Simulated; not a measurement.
# W3Al6, a composed functional: a self-consistent calculation at fixed positions

Program: an electronic-structure code (development build), plane waves with its own PAW datasets. The cell matches entry 1528542 of the Crystallography Open Database, at 1.005 times its volume per atom.

## Input

Lengths are in Å, energies in eV and positions fractional. Keys for the starting density, mixing and convergence are left out.

```yaml
crystal:
  lattice:
    - [4.750658, 0.0, 0.0]
    - [-2.375329, 4.114195, 0.0]
    - [0.0, 0.0, 6.617482]
  atoms:
    - { symbol: W, position: [0.5, 0.5, 0.1667] }
    - { symbol: W, position: [0.0, 0.5, 0.83337] }
    - { symbol: W, position: [0.5, 0.0, 0.50003] }
    - { symbol: Al, position: [0.8382, 0.1618, 0.1667] }
    - { symbol: Al, position: [0.6764, 0.8382, 0.83337] }
    - { symbol: Al, position: [0.8382, 0.6764, 0.50003] }
    - { symbol: Al, position: [0.1618, 0.8382, 0.1667] }
    - { symbol: Al, position: [0.3236, 0.1618, 0.83337] }
    - { symbol: Al, position: [0.1618, 0.3236, 0.50003] }
kpoints:
  mp_grid: { grid: [3, 3, 2], shift: [0, 0, 0] }
magnetization:
  spin_polarized: false
scf:
  occupations: { method: fermi_dirac }
hamiltonian:
  pseudopotentials: { kind: paw }
  xc:
    exchange: pbe
    correlation: pbe
    exx: { coeff: 0.467, omega: 0.106 }
basis:
  ecutwfc: 420
```

## Result

The hybrid ran on the mesh above. Its free energy and density were then corrected to a 5×5×3 mesh, by adding the change that a PBE run showed between the two meshes.

- Free energy: -34388.9362 eV per cell, -3820.9929 eV per atom (its zero depends on the PAW datasets)
- Valence electrons: 60
- k-points at the start of the run: 6
- Spin: not polarised

Electrons near each atom are the smooth valence density's integral over a sphere (radii in Å: W 1.40, Al 1.40). The spheres may overlap, only waves up to 11 Å⁻¹ are summed, and the values aren't ionic charges.

| Atom | Electrons |
|---|---|
| W 1 | 12.52 |
| W 2 | 12.52 |
| W 3 | 12.52 |
| Al 4 | 2.66 |
| Al 5 | 2.66 |
| Al 6 | 2.66 |
| Al 7 | 2.66 |
| Al 8 | 2.66 |
| Al 9 | 2.66 |

Long-wave Fourier components of the smooth valence density, as its integral over the cell times exp(-iG·r), in electrons:

| h k l | d, Å | Re | Im |
|---|---|---|---|
| 0 1 0 | 4.114 | -8.23 | 0.00 |
| 1 0 0 | 4.114 | -8.23 | 0.00 |
| 1 -1 0 | 4.114 | -8.23 | 0.00 |
| 0 1 1 | 3.494 | -15.3 | 0.00 |
| 0 1 -1 | 3.494 | -15.3 | 0.00 |
| 1 0 1 | 3.494 | 7.68 | 13.3 |
| 1 0 -1 | 3.494 | 7.68 | -13.3 |
| 1 -1 1 | 3.494 | 7.68 | -13.3 |
| 1 -1 -1 | 3.494 | 7.68 | 13.3 |
| 0 1 2 | 2.578 | 11.5 | 0.00 |
| 0 1 -2 | 2.578 | 11.5 | 0.00 |
| 1 0 2 | 2.578 | -5.73 | 9.94 |
| 1 0 -2 | 2.578 | -5.73 | -9.94 |
| 1 -1 2 | 2.578 | -5.74 | -9.93 |

This state isn't known to be the ground state.
